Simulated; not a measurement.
# Hg2I2, PBE0 with spin-orbit coupling: a self-consistent calculation at fixed positions

Program: an electronic-structure code (development build), plane waves with its own PAW datasets. The cell is a known structure type with other elements put in, at an estimated volume. It was generated, and needn't be a real material.

## Input

Lengths are in Å, energies in eV and positions fractional. Keys for the starting density, mixing and convergence are left out.

```yaml
crystal:
  lattice:
    - [4.811766, 0.0, 0.0]
    - [-2.405883, 4.167117, 0.0]
    - [0.0, 0.0, 7.711563]
  atoms:
    - { symbol: Hg, position: [0.66667, 0.33333, 0.0] }
    - { symbol: Hg, position: [0.33334, 0.66667, 0.5] }
    - { symbol: I, position: [0.66667, 0.33333, 0.345] }
    - { symbol: I, position: [0.33334, 0.66667, 0.845] }
kpoints:
  mp_grid: { grid: [3, 3, 1], shift: [0, 0, 0] }
magnetization:
  noncollinear: true
  spin_orbit: true
scf:
  occupations: { method: fermi_dirac }
hamiltonian:
  pseudopotentials: { kind: paw_fr }
  xc: pbe0
basis:
  ecutwfc: 420
```

## Result

The hybrid ran on the mesh above. Its free energy and density were then corrected to a 4×4×3 mesh, by adding the change that a PBE run showed between the two meshes.

- Free energy: -42686.1561 eV per cell, -10671.5390 eV per atom (its zero depends on the PAW datasets)
- Valence electrons: 74
- k-points at the start of the run: 3
- Spin: spinor wavefunctions, with every site's spin moment under 0.01 μB

Electrons near each atom are the smooth valence density's integral over a sphere (radii in Å: Hg 1.40, I 1.40). The spheres may overlap, only waves up to 11 Å⁻¹ are summed, and the values aren't ionic charges.

| Atom | Electrons |
|---|---|
| Hg 1 | 18.58 |
| Hg 2 | 18.58 |
| I 3 | 15.10 |
| I 4 | 15.10 |

Long-wave Fourier components of the smooth valence density, as its integral over the cell times exp(-iG·r), in electrons:

| h k l | d, Å | Re | Im |
|---|---|---|---|
| 0 1 0 | 4.167 | -28.1 | 0.00 |
| 1 0 0 | 4.167 | -28.1 | 0.00 |
| 1 -1 0 | 4.167 | -28.1 | 0.00 |
| 0 0 2 | 3.856 | 20.7 | 22.6 |
| 0 1 1 | 3.666 | -16.8 | -13.5 |
| 0 1 -1 | 3.666 | 16.8 | -13.5 |
| 1 0 1 | 3.666 | 16.8 | 13.5 |
| 1 0 -1 | 3.666 | -16.8 | 13.5 |
| 1 -1 1 | 3.666 | -16.8 | -13.5 |
| 1 -1 -1 | 3.666 | 16.8 | -13.5 |
| 0 1 2 | 2.830 | -8.36 | -8.89 |
| 0 1 -2 | 2.830 | -8.36 | 8.89 |
| 1 0 2 | 2.830 | -8.36 | -8.89 |
| 1 0 -2 | 2.830 | -8.36 | 8.89 |

This state isn't known to be the ground state.
